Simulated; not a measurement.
# InKRb2F6, PBEsol with spin-orbit coupling: a self-consistent calculation at fixed positions

Program: an electronic-structure code (development build), plane waves with its own PAW datasets. The cell is strained, with displaced atoms. It was generated, and needn't be a real material.

## Input

Lengths are in Å, energies in eV and positions fractional. Keys for the starting density, mixing and convergence are left out.

```yaml
crystal:
  lattice:
    - [0.153717, 6.511815, 0.201845]
    - [6.368565, 0.153717, -0.005178]
    - [3.264811, 3.189726, -4.46943]
  atoms:
    - { symbol: In, position: [0.022846, 0.001256, 0.987001] }
    - { symbol: K, position: [0.499605, 0.521507, 0.004951] }
    - { symbol: Rb, position: [0.773085, 0.250559, 0.486221] }
    - { symbol: Rb, position: [0.241937, 0.746524, 0.527638] }
    - { symbol: F, position: [0.306678, 0.843057, 0.970906] }
    - { symbol: F, position: [0.788795, 0.740921, 0.009791] }
    - { symbol: F, position: [0.755567, 0.196651, 0.972434] }
    - { symbol: F, position: [0.183085, 0.245075, 0.02922] }
    - { symbol: F, position: [0.223833, 0.20405, 0.56013] }
    - { symbol: F, position: [0.79954, 0.799212, 0.399412] }
kpoints:
  mp_grid: { grid: [4, 4, 4], shift: [0.0, 0.5, 0.5] }
magnetization:
  noncollinear: true
  spin_orbit: true
scf:
  occupations: { method: fermi_dirac }
hamiltonian:
  pseudopotentials: { kind: paw_fr }
  xc: pbesol
basis:
  ecutwfc: 420
```

## Result

- Free energy: -18290.7859 eV per cell, -1829.0786 eV per atom (its zero depends on the PAW datasets)
- Energy extrapolated to zero smearing: -18290.7859 eV per cell
- Valence electrons: 82
- k-points at the start of the run: 32
- Spin: spinor wavefunctions, with every site's spin moment under 0.01 μB

Electrons near each atom are the smooth valence density's integral over a sphere (radii in Å: In 1.40, K 1.40, Rb 1.40, F 0.96). The spheres may overlap, only waves up to 11 Å⁻¹ are summed, and the values aren't ionic charges.

| Atom | Electrons |
|---|---|
| In 1 | 12.05 |
| K 2 | 7.93 |
| Rb 3 | 7.44 |
| Rb 4 | 7.43 |
| F 5 | 6.71 |
| F 6 | 6.68 |
| F 7 | 6.69 |
| F 8 | 6.69 |
| F 9 | 6.73 |
| F 10 | 6.74 |

Long-wave Fourier components of the smooth valence density, as its integral over the cell times exp(-iG·r), in electrons:

| h k l | d, Å | Re | Im |
|---|---|---|---|
| 1 0 0 | 5.455 | 9.79 | -0.92 |
| 0 1 1 | 5.228 | 9.20 | 2.67 |
| 0 1 0 | 5.210 | 12.6 | 0.05 |
| 1 0 1 | 5.143 | 8.48 | -0.34 |
| 1 1 1 | 4.659 | 14.9 | -1.82 |
| 0 0 1 | 4.561 | 18.6 | 0.39 |
| 1 -1 0 | 4.441 | 16.7 | 0.89 |
| 1 1 0 | 3.330 | 10.9 | -5.94 |
| 1 -1 -1 | 3.256 | 11.7 | 5.55 |
| 2 0 1 | 3.248 | 13.6 | -1.44 |
| 1 1 2 | 3.193 | 10.1 | -2.17 |
| 0 2 1 | 3.182 | 14.8 | 0.83 |
| 1 -1 1 | 3.112 | 12.2 | -3.35 |
| 2 1 1 | 2.854 | -8.59 | 1.13 |

This state isn't known to be the ground state.
